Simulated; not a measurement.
# CmO2, r2SCAN +U with spin-orbit coupling: a self-consistent calculation at fixed positions

Program: an electronic-structure code (development build), plane waves with its own PAW datasets. The cell is a known structure type with other elements put in, at an estimated volume. It was generated, and needn't be a real material.

## Input

Lengths are in Å, energies in eV and positions fractional. Keys for the starting density, mixing and convergence are left out.

```yaml
crystal:
  lattice:
    - [0.0, 2.65606065, 2.65606065]
    - [2.65606065, 0.0, 2.65606065]
    - [2.65606065, 2.65606065, 0.0]
  atoms:
    - { symbol: Cm, position: [0.0, 0.0, 0.0] }
    - { symbol: O, position: [0.25, 0.25, 0.25] }
    - { symbol: O, position: [0.75, 0.75, 0.75] }
kpoints:
  mp_grid: { grid: [6, 6, 6], shift: [0.0, 0.0, 0.0] }
magnetization:
  noncollinear: true
  spin_orbit: true
scf:
  occupations: { method: fermi_dirac }
hamiltonian:
  pseudopotentials: { kind: paw_fr }
  xc: r2scan
  hubbard:
    projectors: all-electron-ortho-atomic
    sites: [{ species: Cm, l: f, u_eff: 4.21 }]
basis:
  ecutwfc: 500
```

## Result

- Free energy: -17311.0386 eV per cell, -5770.3462 eV per atom (its zero depends on the PAW datasets)
- Energy extrapolated to zero smearing: -17311.0386 eV per cell
- Valence electrons: 30
- k-points at the start of the run: 16
- Spin: spinor wavefunctions, with every site's spin moment under 0.01 μB

Electrons near each atom are the smooth valence density's integral over a sphere (radii in Å: Cm 1.40, O 0.95). The spheres may overlap, only waves up to 11 Å⁻¹ are summed, and the values aren't ionic charges.

| Atom | Electrons |
|---|---|
| Cm 1 | 15.39 |
| O 2 | 5.79 |
| O 3 | 5.79 |

Eigenvalues of the Hubbard occupation matrices (spin and orbital together):

- Cm 1 5f: 0.05 0.05 0.07 0.07 0.07 0.07 0.14 0.14 1.00 1.00 1.00 1.00 1.00 1.00

Long-wave Fourier components of the smooth valence density, as its integral over the cell times exp(-iG·r), in electrons:

| h k l | d, Å | Re | Im |
|---|---|---|---|
| 0 0 1 | 3.067 | 9.67 | 0.00 |
| 0 1 0 | 3.067 | 9.67 | 0.00 |
| 1 0 0 | 3.067 | 9.67 | 0.00 |
| 1 1 1 | 3.067 | 9.67 | 0.00 |
| 0 1 1 | 2.656 | -0.18 | 0.00 |
| 1 0 1 | 2.656 | -0.18 | 0.00 |
| 1 1 0 | 2.656 | -0.18 | 0.00 |
| 0 1 -1 | 1.878 | 10.3 | 0.00 |
| 1 0 -1 | 1.878 | 10.3 | 0.00 |
| 1 1 2 | 1.878 | 10.3 | 0.00 |
| 1 2 1 | 1.878 | 10.3 | 0.00 |
| 1 -1 0 | 1.878 | 10.3 | 0.00 |
| 2 1 1 | 1.878 | 10.3 | 0.00 |
| 1 2 2 | 1.602 | 3.19 | 0.00 |

A later search on this cell and these settings reached a state 1129 meV per atom lower, so the state above isn't the ground state. An open f shell has many self-consistent states, and a run often ends in a higher one.
